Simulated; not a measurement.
# PtCoF6, CAM-B3LYP: a self-consistent calculation at fixed positions

Program: an electronic-structure code (development build), plane waves with its own PAW datasets. The cell is strained, with displaced atoms. It was generated, and needn't be a real material.

## Input

Lengths are in Å, energies in eV and positions fractional. Keys for the starting density, mixing and convergence are left out.

```yaml
crystal:
  lattice:
    - [4.941147, -0.05585, -0.02621]
    - [-2.518942, 4.40694, -0.141054]
    - [0.008115, -3.083225, 4.718395]
  atoms:
    - { symbol: Pt, position: [0.984605, 0.982287, 0.970894] }
    - { symbol: Co, position: [0.534116, 0.049293, 0.52368] }
    - { symbol: F, position: [0.239462, 0.902369, 0.779082] }
    - { symbol: F, position: [0.893565, 0.154511, 0.761849] }
    - { symbol: F, position: [0.634159, 0.523193, 0.748417] }
    - { symbol: F, position: [0.760157, 0.117923, 0.265228] }
    - { symbol: F, position: [0.130776, 0.891285, 0.262409] }
    - { symbol: F, position: [0.360694, 0.462747, 0.26148] }
kpoints:
  mp_grid: { grid: [3, 3, 2], shift: [0, 0, 0] }
magnetization:
  spin_polarized: false
scf:
  occupations: { method: fermi_dirac }
hamiltonian:
  pseudopotentials: { kind: paw }
  xc: cam_b3lyp
basis:
  ecutwfc: 420
```

## Result

The hybrid ran on the mesh above. Its free energy and density were then corrected to a 5×5×4 mesh, by adding the change that a BLYP run showed between the two meshes.

- Free energy: -22541.6638 eV per cell, -2817.7080 eV per atom (its zero depends on the PAW datasets)
- Valence electrons: 77
- k-points at the start of the run: 10
- Spin: not polarised

Electrons near each atom are the smooth valence density's integral over a sphere (radii in Å: Pt 1.40, Co 1.39, F 0.96). The spheres may overlap, only waves up to 11 Å⁻¹ are summed, and the values aren't ionic charges.

| Atom | Electrons |
|---|---|
| Pt 1 | 18.28 |
| Co 2 | 16.84 |
| F 3 | 6.92 |
| F 4 | 6.77 |
| F 5 | 6.96 |
| F 6 | 6.77 |
| F 7 | 6.70 |
| F 8 | 6.78 |

Long-wave Fourier components of the smooth valence density, as the integral over the cell of the density times exp(-iG·r), in electrons:

| h k l | d, Å | Re | Im |
|---|---|---|---|
| 0 0 1 | 4.607 | -0.65 | 4.41 |
| 0 1 -1 | 4.254 | 1.26 | 2.78 |
| 1 -1 0 | 4.114 | 1.76 | -2.24 |
| 1 0 0 | 4.020 | 1.17 | 3.34 |
| 1 -1 1 | 3.719 | 30.0 | 0.33 |
| 1 0 -1 | 3.700 | 31.3 | -3.16 |
| 0 1 0 | 3.581 | 30.2 | -5.01 |
| 0 1 -2 | 2.809 | 17.1 | -3.30 |
| 1 -1 -1 | 2.672 | 15.6 | 0.66 |
| 1 0 1 | 2.627 | 15.6 | -1.77 |
| 1 -2 1 | 2.535 | 11.5 | 2.93 |
| 1 1 -1 | 2.485 | 2.96 | -5.14 |
| 2 -1 0 | 2.470 | 4.50 | -1.07 |
| 1 0 -2 | 2.367 | -5.55 | -3.64 |

This state isn't known to be the ground state. Spin polarisation was switched off, and a magnetic state may lie much lower.
